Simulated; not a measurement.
# H2Al2SrCs2N2O6, r2SCAN: a self-consistent calculation at fixed positions

Program: an electronic-structure code (development build), plane waves with its own PAW datasets. The cell is a stack of two films. It was generated, and needn't be a real material.

## Input

Lengths are in Å, energies in eV and positions fractional. Keys for the starting density, mixing and convergence are left out.

```yaml
crystal:
  lattice:
    - [4.679917, 4.4e-05, 0.004342]
    - [-4.4e-05, -4.714119, 0.013244]
    - [0.009574, -0.029297, 10.355043]
  atoms:
    - { symbol: H, position: [0.210068, 0.323026, 0.15895] }
    - { symbol: H, position: [0.028415, 0.811029, 0.289068] }
    - { symbol: Al, position: [0.590928, 0.329344, 0.155455] }
    - { symbol: Al, position: [0.693577, 0.81201, 0.276456] }
    - { symbol: Sr, position: [0.124792, 0.817819, 0.061503] }
    - { symbol: Cs, position: [0.416883, 0.729817, 0.712313] }
    - { symbol: Cs, position: [0.225991, 0.217647, 0.409775] }
    - { symbol: "N", position: [0.82995, 0.223845, 0.700733] }
    - { symbol: "N", position: [0.821644, 0.713855, 0.414831] }
    - { symbol: O, position: [0.696843, 0.236844, 0.811483] }
    - { symbol: O, position: [0.691852, 0.222358, 0.606949] }
    - { symbol: O, position: [0.947689, 0.729009, 0.506117] }
    - { symbol: O, position: [0.941002, 0.762618, 0.898852] }
    - { symbol: O, position: [0.049628, 0.228469, 0.701901] }
    - { symbol: O, position: [0.566085, 0.721728, 0.39505] }
kpoints:
  mp_grid: { grid: [4, 4, 2], shift: [0.5, 0.5, 0.5] }
magnetization:
  spin_polarized: false
scf:
  occupations: { method: fermi_dirac }
  lower_state_search: "off"
hamiltonian:
  pseudopotentials: { kind: paw }
  xc: r2scan
basis:
  ecutwfc: 500
```

## Result

- Free energy: -20201.9855 eV per cell, -1346.7990 eV per atom (its zero depends on the PAW datasets)
- Energy extrapolated to zero smearing: -20201.9162 eV per cell
- Valence electrons: 82
- k-points at the start of the run: 16
- Spin: not polarised

Electrons near each atom are the smooth valence density's integral over a sphere (radii in Å: H 0.66, Al 1.40, Sr 1.40, Cs 1.40, N 1.02, O 0.95). The spheres may overlap, only waves up to 11 Å⁻¹ are summed, and the values aren't ionic charges.

| Atom | Electrons |
|---|---|
| H 1 | 0.67 |
| H 2 | 0.74 |
| Al 3 | 1.96 |
| Al 4 | 5.50 |
| Sr 5 | 8.55 |
| Cs 6 | 6.76 |
| Cs 7 | 6.79 |
| N 8 | 8.04 |
| N 9 | 7.11 |
| O 10 | 5.93 |
| O 11 | 6.28 |
| O 12 | 6.31 |
| O 13 | 5.61 |
| O 14 | 6.65 |
| O 15 | 6.43 |

Long-wave Fourier components of the smooth valence density, as its integral over the cell times exp(-iG·r), in electrons:

| h k l | d, Å | Re | Im |
|---|---|---|---|
| 0 0 1 | 10.355 | -14.2 | 10.6 |
| 0 0 2 | 5.178 | -1.45 | 3.11 |
| 0 1 0 | 4.714 | 3.73 | 6.86 |
| 1 0 0 | 4.680 | 10.7 | 9.41 |
| 0 1 1 | 4.300 | 16.1 | 5.09 |
| 0 1 -1 | 4.281 | -10.7 | 2.59 |
| 1 0 1 | 4.268 | -3.90 | -4.10 |
| 1 0 -1 | 4.262 | 12.8 | -9.38 |
| 0 1 2 | 3.495 | -11.0 | 13.5 |
| 0 1 -2 | 3.476 | 10.7 | 17.8 |
| 1 0 2 | 3.475 | 2.14 | -3.93 |
| 1 0 -2 | 3.469 | 12.0 | -1.07 |
| 0 0 3 | 3.452 | 3.78 | -15.3 |
| 1 -1 0 | 3.321 | 0.22 | -5.41 |

This state isn't known to be the ground state.
